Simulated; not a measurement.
# IRh3, a composed functional: a self-consistent calculation at fixed positions

Program: an electronic-structure code (development build), plane waves with its own PAW datasets. The system is an isolated atom, molecule or cluster in a periodic box.

## Input

Lengths are in Å, energies in eV and positions fractional. Keys for the starting density, mixing and convergence are left out.

```yaml
crystal:
  lattice:
    - [13.27705, 0.0, 0.0]
    - [0.0, 13.32621, 0.0]
    - [0.0, 0.0, 12.209951]
  atoms:
    - { symbol: I, position: [0.458454557, 0.494264221, 0.442725927] }
    - { symbol: Rh, position: [0.500498815, 0.59435864, 0.549069539], spin: 1 }
    - { symbol: Rh, position: [0.592856702, 0.432169899, 0.443495849], spin: 1 }
    - { symbol: Rh, position: [0.407143298, 0.40564136, 0.557274073], spin: 1 }
kpoints:
  mp_grid: { grid: [1, 1, 1], shift: [0.0, 0.0, 0.0] }
magnetization:
  spin_polarized: true
scf:
  occupations: { method: fermi_dirac, width: 0.0187 }
hamiltonian:
  pseudopotentials: { kind: paw }
  xc: { exchange: r2scan, correlation: pbesol }
basis:
  ecutwfc: 500
```

## Result

- Free energy: -26787.7104 eV per cell, -6696.9276 eV per atom (its zero depends on the PAW datasets)
- Energy extrapolated to zero smearing: -26787.7104 eV per cell
- Valence electrons: 68
- k-points at the start of the run: 1
- Spin: collinear
- Total spin moment of the cell: about 0.0 μB

Electrons near each atom are the smooth valence density's integral over a sphere (radii in Å: I 1.40, Rh 1.40). The spheres may overlap, only waves up to 11 Å⁻¹ are summed, and the values aren't ionic charges. The spin moments are the program's own, from other spheres that don't overlap.

| Atom | Electrons | Spin moment, μB |
|---|---|---|
| I 1 | 17.95 | 0.00 |
| Rh 2 | 16.96 | 0.25 |
| Rh 3 | 16.88 | -0.14 |
| Rh 4 | 16.93 | -0.07 |

Long-wave Fourier components of the smooth valence density, as its integral over the cell times exp(-iG·r), in electrons:

| h k l | d, Å | Re | Im |
|---|---|---|---|
| 0 1 0 | 13.326 | -59.2 | -7.44 |
| 1 0 0 | 13.277 | -60.2 | -4.17 |
| 0 0 1 | 12.210 | -61.9 | -0.66 |
| 1 1 0 | 9.406 | 50.9 | 8.07 |
| 1 -1 0 | 9.406 | 53.8 | -1.39 |
| 0 1 1 | 9.002 | 51.8 | 8.46 |
| 0 1 -1 | 9.002 | 55.8 | 4.77 |
| 1 0 1 | 8.987 | 59.4 | 4.22 |
| 1 0 -1 | 8.987 | 50.2 | 3.30 |
| 1 1 1 | 7.451 | -48.1 | -11.5 |
| 1 1 -1 | 7.451 | -44.7 | -2.85 |
| 1 -1 1 | 7.451 | -54.9 | 2.36 |
| 1 -1 -1 | 7.451 | -43.2 | -0.08 |
| 0 2 0 | 6.663 | 37.0 | 12.6 |

This state isn't known to be the ground state.
